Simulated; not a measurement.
# B2Pt6Na2, PBE: a self-consistent calculation at fixed positions

Program: an electronic-structure code (development build), plane waves with its own PAW datasets. The cell is strained, with displaced atoms. It was generated, and needn't be a real material.

## Input

Lengths are in Å, energies in eV and positions fractional. Keys for the starting density, mixing and convergence are left out.

```yaml
crystal:
  lattice:
    - [2.762592, 4.850827, 0.142468]
    - [-2.717644, 4.824876, 0.069552]
    - [0.072351, 0.121461, 5.757904]
  atoms:
    - { symbol: B, position: [0.331147, 0.333391, 0.509805] }
    - { symbol: B, position: [0.668167, 0.671614, 0.495554] }
    - { symbol: Pt, position: [0.50155, 0.493477, 0.23419] }
    - { symbol: Pt, position: [0.498253, 0.002081, 0.243999] }
    - { symbol: Pt, position: [0.994643, 0.503925, 0.236945] }
    - { symbol: Pt, position: [0.996293, 0.504457, 0.751954] }
    - { symbol: Pt, position: [0.494924, 0.006832, 0.750674] }
    - { symbol: Pt, position: [0.509094, 0.502425, 0.757223] }
    - { symbol: Na, position: [0.007107, 0.99668, 0.99629] }
    - { symbol: Na, position: [5.7e-05, 0.99476, 0.498281] }
kpoints:
  mp_grid: { grid: [4, 4, 3], shift: [0.0, 0.0, 0.0] }
magnetization:
  spin_polarized: false
scf:
  occupations: { method: fermi_dirac }
  lower_state_search: "off"
hamiltonian:
  pseudopotentials: { kind: paw }
  xc: pbe
basis:
  ecutwfc: 420
```

## Result

- Free energy: -78427.0557 eV per cell, -7842.7056 eV per atom (its zero depends on the PAW datasets)
- Energy extrapolated to zero smearing: -78427.0191 eV per cell
- Valence electrons: 132
- k-points at the start of the run: 26
- Spin: not polarised

Electrons near each atom are the smooth valence density's integral over a sphere (radii in Å: B 1.15, Pt 1.40, Na 1.40). The spheres may overlap, only waves up to 11 Å⁻¹ are summed, and the values aren't ionic charges.

| Atom | Electrons |
|---|---|
| B 1 | 3.23 |
| B 2 | 3.24 |
| Pt 3 | 17.05 |
| Pt 4 | 17.12 |
| Pt 5 | 17.09 |
| Pt 6 | 17.15 |
| Pt 7 | 17.17 |
| Pt 8 | 17.10 |
| Na 9 | 8.43 |
| Na 10 | 8.38 |

Long-wave Fourier components of the smooth valence density, as its integral over the cell times exp(-iG·r), in electrons:

| h k l | d, Å | Re | Im |
|---|---|---|---|
| 0 0 1 | 5.752 | -0.38 | 0.29 |
| 1 1 0 | 4.834 | -16.0 | -0.37 |
| 1 0 0 | 4.784 | -15.7 | 0.82 |
| 0 1 0 | 4.749 | -15.6 | 0.03 |
| 1 1 1 | 3.782 | 2.94 | -0.40 |
| 1 0 1 | 3.760 | 0.54 | -0.17 |
| 0 1 -1 | 3.664 | -0.55 | -0.10 |
| 0 1 1 | 3.660 | -1.00 | -0.17 |
| 1 1 -1 | 3.625 | 1.06 | -0.47 |
| 1 0 -1 | 3.602 | 0.59 | -0.32 |
| 0 0 2 | 2.876 | -46.4 | -2.92 |
| 2 1 0 | 2.788 | -5.11 | 0.50 |
| 1 2 0 | 2.768 | -5.04 | 0.71 |
| 1 -1 0 | 2.739 | -4.95 | -3.57 |

This state isn't known to be the ground state.
